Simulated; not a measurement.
# BrAl3N, r2SCAN: a self-consistent calculation at fixed positions

Program: an electronic-structure code (development build), plane waves with its own PAW datasets. The cell is a known structure type with other elements put in, at an estimated volume. It was generated, and needn't be a real material.

## Input

Lengths are in Å, energies in eV and positions fractional. Keys for the starting density, mixing and convergence are left out.

```yaml
crystal:
  lattice:
    - [4.216278, 0.0, 0.0]
    - [0.0, 4.216278, 0.0]
    - [0.0, 0.0, 4.216278]
  atoms:
    - { symbol: Br, position: [0.0, 0.0, 0.0] }
    - { symbol: Al, position: [0.0, 0.5, 0.5] }
    - { symbol: Al, position: [0.5, 0.0, 0.5] }
    - { symbol: Al, position: [0.5, 0.5, 0.0] }
    - { symbol: "N", position: [0.5, 0.5, 0.5] }
kpoints:
  mp_grid: { grid: [4, 4, 4], shift: [0.5, 0.5, 0.5] }
magnetization:
  spin_polarized: false
scf:
  occupations: { method: fermi_dirac }
  lower_state_search: "off"
hamiltonian:
  pseudopotentials: { kind: paw }
  xc: r2scan
basis:
  ecutwfc: 500
```

## Result

- Free energy: -4795.8453 eV per cell, -959.1691 eV per atom (its zero depends on the PAW datasets)
- Energy extrapolated to zero smearing: -4795.7940 eV per cell
- Valence electrons: 21
- k-points at the start of the run: 4
- Spin: not polarised

Electrons near each atom are the smooth valence density's integral over a sphere (radii in Å: Br 1.40, Al 1.40, N 1.02). The spheres may overlap, only waves up to 11 Å⁻¹ are summed, and the values aren't ionic charges.

| Atom | Electrons |
|---|---|
| Br 1 | 6.13 |
| Al 2 | 2.17 |
| Al 3 | 2.17 |
| Al 4 | 2.17 |
| N 5 | 4.96 |

Long-wave Fourier components of the smooth valence density, as its integral over the cell times exp(-iG·r), in electrons:

| h k l | d, Å | Re | Im |
|---|---|---|---|
| 0 0 1 | 4.216 | -0.96 | 0.00 |
| 0 1 0 | 4.216 | -0.96 | 0.00 |
| 1 0 0 | 4.216 | -0.96 | 0.00 |
| 0 1 1 | 2.981 | 5.71 | 0.00 |
| 0 1 -1 | 2.981 | 5.71 | 0.00 |
| 1 0 1 | 2.981 | 5.71 | 0.00 |
| 1 0 -1 | 2.981 | 5.71 | 0.00 |
| 1 1 0 | 2.981 | 5.71 | 0.00 |
| 1 -1 0 | 2.981 | 5.71 | 0.00 |
| 1 1 1 | 2.434 | -0.97 | 0.00 |
| 1 1 -1 | 2.434 | -0.97 | 0.00 |
| 1 -1 1 | 2.434 | -0.97 | 0.00 |
| 1 -1 -1 | 2.434 | -0.97 | 0.00 |
| 0 0 2 | 2.108 | 3.10 | 0.00 |

This state isn't known to be the ground state.
